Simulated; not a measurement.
# LaS2Fe, r2SCAN with spin-orbit coupling: a self-consistent calculation at fixed positions

Program: an electronic-structure code (development build), plane waves with its own PAW datasets. The cell is a known structure type with other elements put in, at an estimated volume. It was generated, and needn't be a real material.

## Input

Lengths are in Å, energies in eV and positions fractional. Keys for the starting density, mixing and convergence are left out.

```yaml
crystal:
  lattice:
    - [3.871691, 0.0, 0.0]
    - [-1.935845, 3.352987, 0.0]
    - [-1.935845, 1.117662, 6.88841]
  atoms:
    - { symbol: La, position: [0.5, 0.5, 0.5] }
    - { symbol: S, position: [0.2337, 0.7663, 0.7011] }
    - { symbol: S, position: [0.7663, 0.2337, 0.2989] }
    - { symbol: Fe, position: [0.0, 0.0, 0.0] }
kpoints:
  mp_grid: { grid: [5, 5, 3], shift: [0.0, 0.0, 0.0] }
magnetization:
  noncollinear: true
  spin_orbit: true
scf:
  occupations: { method: fermi_dirac }
hamiltonian:
  pseudopotentials: { kind: paw_fr }
  xc: r2scan
basis:
  ecutwfc: 500
```

## Result

- Free energy: -12546.4983 eV per cell, -3136.6246 eV per atom (its zero depends on the PAW datasets)
- Energy extrapolated to zero smearing: -12546.4024 eV per cell
- Valence electrons: 39
- k-points at the start of the run: 24
- Spin: spinor wavefunctions, with every site's spin moment under 0.01 μB

Electrons near each atom are the smooth valence density's integral over a sphere (radii in Å: La 1.40, S 1.32, Fe 1.40). The spheres may overlap, only waves up to 11 Å⁻¹ are summed, and the values aren't ionic charges.

| Atom | Electrons |
|---|---|
| La 1 | 8.52 |
| S 2 | 5.53 |
| S 3 | 5.53 |
| Fe 4 | 14.79 |

Long-wave Fourier components of the smooth valence density, as its integral over the cell times exp(-iG·r), in electrons:

| h k l | d, Å | Re | Im |
|---|---|---|---|
| 0 0 1 | 6.888 | 2.87 | 0.00 |
| 0 0 2 | 3.444 | 11.9 | 0.00 |
| 1 0 0 | 3.310 | 7.93 | 0.00 |
| 1 -1 -1 | 3.310 | 7.93 | 0.00 |
| 0 1 0 | 3.310 | 7.93 | 0.00 |
| 1 0 -1 | 3.189 | 10.5 | 0.00 |
| 1 -1 0 | 3.189 | 10.5 | 0.00 |
| 0 1 1 | 3.189 | 10.5 | 0.00 |
| 0 1 -1 | 2.813 | 18.9 | 0.00 |
| 1 0 1 | 2.813 | 18.9 | 0.00 |
| 1 -1 -2 | 2.813 | 18.9 | 0.00 |
| 1 0 -2 | 2.604 | 9.49 | 0.00 |
| 1 -1 1 | 2.604 | 9.49 | 0.00 |
| 0 1 2 | 2.604 | 9.49 | 0.00 |

This state isn't known to be the ground state.
